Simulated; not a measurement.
# Lu4Br4O4, a composed functional: a self-consistent calculation at fixed positions

Program: an electronic-structure code (development build), plane waves with its own PAW datasets. The cell is strained, with displaced atoms. It was generated, and needn't be a real material.

## Input

Lengths are in Å, energies in eV and positions fractional. Keys for the starting density, mixing and convergence are left out.

```yaml
crystal:
  lattice:
    - [7.550859, 0.061249, 0.01068]
    - [0.030624, 3.710886, -0.06023]
    - [3.78728, -0.103031, 8.216914]
  atoms:
    - { symbol: Lu, position: [0.196129, 0.739982, 0.366942] }
    - { symbol: Lu, position: [0.697279, 0.759793, 0.351614] }
    - { symbol: Lu, position: [0.322569, 0.270421, 0.638858] }
    - { symbol: Lu, position: [0.79776, 0.26015, 0.630954] }
    - { symbol: Br, position: [0.032244, 0.245196, 0.178964] }
    - { symbol: Br, position: [0.545167, 0.248446, 0.17554] }
    - { symbol: Br, position: [0.460926, 0.74684, 0.823139] }
    - { symbol: Br, position: [0.953731, 0.744029, 0.831104] }
    - { symbol: O, position: [0.110907, 0.234044, 0.516837] }
    - { symbol: O, position: [0.619692, 0.259113, 0.51091] }
    - { symbol: O, position: [0.3783, 0.741965, 0.491446] }
    - { symbol: O, position: [0.880565, 0.734396, 0.497014] }
kpoints:
  mp_grid: { grid: [3, 5, 3], shift: [0.5, 0.5, 0.0] }
magnetization:
  spin_polarized: false
scf:
  occupations: { method: fermi_dirac }
  lower_state_search: "off"
hamiltonian:
  pseudopotentials: { kind: paw }
  xc: { exchange: b88, correlation: lyp }
basis:
  ecutwfc: 420
```

## Result

- Free energy: -72503.8432 eV per cell, -6041.9869 eV per atom (its zero depends on the PAW datasets)
- Energy extrapolated to zero smearing: -72503.8432 eV per cell
- Valence electrons: 152
- k-points at the start of the run: 23
- Spin: not polarised

Electrons near each atom are the smooth valence density's integral over a sphere (radii in Å: Lu 1.40, Br 1.40, O 0.95). The spheres may overlap, only waves up to 11 Å⁻¹ are summed, and the values aren't ionic charges.

| Atom | Electrons |
|---|---|
| Lu 1 | 23.09 |
| Lu 2 | 22.96 |
| Lu 3 | 23.10 |
| Lu 4 | 23.24 |
| Br 5 | 6.17 |
| Br 6 | 6.17 |
| Br 7 | 6.18 |
| Br 8 | 6.14 |
| O 9 | 5.80 |
| O 10 | 5.88 |
| O 11 | 5.83 |
| O 12 | 5.83 |

Long-wave Fourier components of the smooth valence density, as its integral over the cell times exp(-iG·r), in electrons:

| h k l | d, Å | Re | Im |
|---|---|---|---|
| 0 0 1 | 8.208 | -72.5 | -0.56 |
| 1 0 1 | 6.868 | 2.35 | -2.22 |
| 1 0 0 | 6.851 | -2.70 | 2.28 |
| 1 0 2 | 4.438 | 4.99 | 1.01 |
| 1 0 -1 | 4.424 | -0.08 | 2.20 |
| 0 0 2 | 4.104 | -1.88 | -1.35 |
| 2 0 1 | 3.775 | -1.82 | 0.61 |
| 0 1 0 | 3.709 | -4.32 | 0.11 |
| 2 0 2 | 3.434 | 41.9 | -0.71 |
| 2 0 0 | 3.425 | -40.9 | 2.53 |
| 0 1 -1 | 3.422 | -41.3 | 4.12 |
| 0 1 1 | 3.340 | 46.8 | -1.81 |
| 1 1 0 | 3.301 | 1.86 | 4.87 |
| 1 1 1 | 3.265 | -4.64 | -1.11 |

This state isn't known to be the ground state.
